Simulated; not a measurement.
# Ni4Ru4As4, LDA: a self-consistent calculation at fixed positions

Program: an electronic-structure code (development build), plane waves with its own PAW datasets. The cell is a known structure type with other elements put in, then strained and with its atoms displaced. It was generated, and needn't be a real material.

## Input

Lengths are in Å, energies in eV and positions fractional. Keys for the starting density, mixing and convergence are left out.

```yaml
crystal:
  lattice:
    - [6.031674, -0.039252, -0.035984]
    - [-0.024846, 3.86004, -0.039214]
    - [-0.04274, -0.073581, 7.158852]
  atoms:
    - { symbol: Ni, position: [0.910374, 0.272985, 0.06331] }
    - { symbol: Ni, position: [0.633644, 0.796682, 0.572073] }
    - { symbol: Ni, position: [0.380091, 0.16974, 0.430209] }
    - { symbol: Ni, position: [0.112132, 0.709985, 0.971255] }
    - { symbol: Ru, position: [0.968787, 0.230141, 0.718622] }
    - { symbol: Ru, position: [0.534196, 0.731835, 0.192883] }
    - { symbol: Ru, position: [0.47843, 0.235766, 0.817368] }
    - { symbol: Ru, position: [0.029534, 0.781111, 0.330723] }
    - { symbol: As, position: [0.261837, 0.302441, 0.150688] }
    - { symbol: As, position: [0.276176, 0.755684, 0.608532] }
    - { symbol: As, position: [0.781236, 0.285722, 0.382684] }
    - { symbol: As, position: [0.739767, 0.700296, 0.874944] }
kpoints:
  mp_grid: { grid: [3, 5, 3], shift: [0.0, 0.0, 0.5] }
magnetization:
  spin_polarized: false
scf:
  occupations: { method: fermi_dirac }
  lower_state_search: "off"
hamiltonian:
  pseudopotentials: { kind: paw }
  xc: lda
basis:
  ecutwfc: 420
```

## Result

- Free energy: -65220.3023 eV per cell, -5435.0252 eV per atom (its zero depends on the PAW datasets)
- Energy extrapolated to zero smearing: -65220.1188 eV per cell
- Valence electrons: 196
- k-points at the start of the run: 23
- Spin: not polarised

Electrons near each atom are the smooth valence density's integral over a sphere (radii in Å: Ni 1.38, Ru 1.40, As 1.40). The spheres may overlap, only waves up to 11 Å⁻¹ are summed, and the values aren't ionic charges.

| Atom | Electrons |
|---|---|
| Ni 1 | 18.23 |
| Ni 2 | 18.17 |
| Ni 3 | 18.28 |
| Ni 4 | 18.07 |
| Ru 5 | 15.07 |
| Ru 6 | 15.16 |
| Ru 7 | 15.12 |
| Ru 8 | 15.29 |
| As 9 | 14.78 |
| As 10 | 14.58 |
| As 11 | 14.44 |
| As 12 | 14.60 |

Long-wave Fourier components of the smooth valence density, as its integral over the cell times exp(-iG·r), in electrons:

| h k l | d, Å | Re | Im |
|---|---|---|---|
| 0 0 1 | 7.157 | -0.21 | -4.13 |
| 1 0 0 | 6.031 | 2.02 | 0.27 |
| 1 0 -1 | 4.640 | 32.8 | 3.84 |
| 1 0 1 | 4.585 | 16.8 | -4.19 |
| 0 1 0 | 3.859 | -0.29 | 1.12 |
| 0 0 2 | 3.579 | 10.4 | 1.37 |
| 0 1 -1 | 3.426 | -10.3 | -6.31 |
| 0 1 1 | 3.368 | -29.3 | -0.48 |
| 1 -1 0 | 3.270 | -7.32 | 1.52 |
| 1 1 0 | 3.231 | -10.1 | -8.38 |
| 1 0 -2 | 3.094 | 16.9 | -4.53 |
| 1 0 2 | 3.061 | -5.39 | -0.21 |
| 2 0 0 | 3.015 | 5.16 | 4.95 |
| 1 -1 1 | 2.987 | -2.48 | 3.61 |

This state isn't known to be the ground state.
